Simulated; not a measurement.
# Y2O4Cu2, a composed functional: a self-consistent calculation at fixed positions

Program: an electronic-structure code (development build), plane waves with its own PAW datasets. The cell is strained, with displaced atoms. It was generated, and needn't be a real material.

## Input

Lengths are in Å, energies in eV and positions fractional. Keys for the starting density, mixing and convergence are left out.

```yaml
crystal:
  lattice:
    - [1.826813, 3.151256, 0.004224]
    - [-1.822627, 3.14884, 6.9e-05]
    - [0.013387, 0.007987, 11.717313]
  atoms:
    - { symbol: "Y", position: [0.002786, 0.987689, 0.003621] }
    - { symbol: "Y", position: [0.003663, 0.983596, 0.500994] }
    - { symbol: O, position: [0.322493, 0.342381, 0.092959] }
    - { symbol: O, position: [0.645184, 0.675697, 0.589716] }
    - { symbol: O, position: [0.329604, 0.339373, 0.415097] }
    - { symbol: O, position: [0.666068, 0.665513, 0.912808] }
    - { symbol: Cu, position: [0.319784, 0.330479, 0.247676] }
    - { symbol: Cu, position: [0.66409, 0.671728, 0.752648] }
kpoints:
  mp_grid: { grid: [6, 6, 2], shift: [0.0, 0.0, 0.0] }
magnetization:
  spin_polarized: false
scf:
  occupations: { method: fermi_dirac }
  lower_state_search: "off"
hamiltonian:
  pseudopotentials: { kind: paw }
  xc:
    exchange: { pbe: { weight: 1.0, kappa: 0.938, mu: 0.1612 } }
    correlation: { pbe: { weight: 1.0, beta: 0.0355 } }
basis:
  ecutwfc: 420
```

## Result

- Free energy: -23140.4887 eV per cell, -2892.5611 eV per atom (its zero depends on the PAW datasets)
- Energy extrapolated to zero smearing: -23140.4887 eV per cell
- Valence electrons: 84
- k-points at the start of the run: 40
- Spin: not polarised

Electrons near each atom are the smooth valence density's integral over a sphere (radii in Å: Y 1.40, O 0.95, Cu 1.40). The spheres may overlap, only waves up to 11 Å⁻¹ are summed, and the values aren't ionic charges.

| Atom | Electrons |
|---|---|
| Y 1 | 8.85 |
| Y 2 | 8.88 |
| O 3 | 5.70 |
| O 4 | 5.67 |
| O 5 | 5.67 |
| O 6 | 5.67 |
| Cu 7 | 18.76 |
| Cu 8 | 18.70 |

Long-wave Fourier components of the smooth valence density, as the integral over the cell of the density times exp(-iG·r), in electrons:

| h k l | d, Å | Re | Im |
|---|---|---|---|
| 0 0 1 | 11.717 | 0.45 | -0.19 |
| 0 0 2 | 5.859 | -7.85 | -0.75 |
| 0 0 3 | 3.906 | -2.06 | -0.29 |
| 1 0 0 | 3.160 | -12.4 | -1.50 |
| 0 1 0 | 3.156 | -12.8 | 1.44 |
| 1 1 0 | 3.150 | -14.3 | -0.13 |
| 1 0 1 | 3.053 | -33.7 | -1.48 |
| 1 0 -1 | 3.049 | 34.5 | 2.26 |
| 0 1 -1 | 3.048 | 33.5 | -0.47 |
| 0 1 1 | 3.046 | -34.4 | 0.36 |
| 1 1 1 | 3.043 | 32.3 | 0.96 |
| 1 1 -1 | 3.041 | -33.3 | -1.39 |
| 0 0 4 | 2.929 | 28.3 | 0.02 |
| 1 0 2 | 2.784 | 17.7 | 0.34 |

This state isn't known to be the ground state.
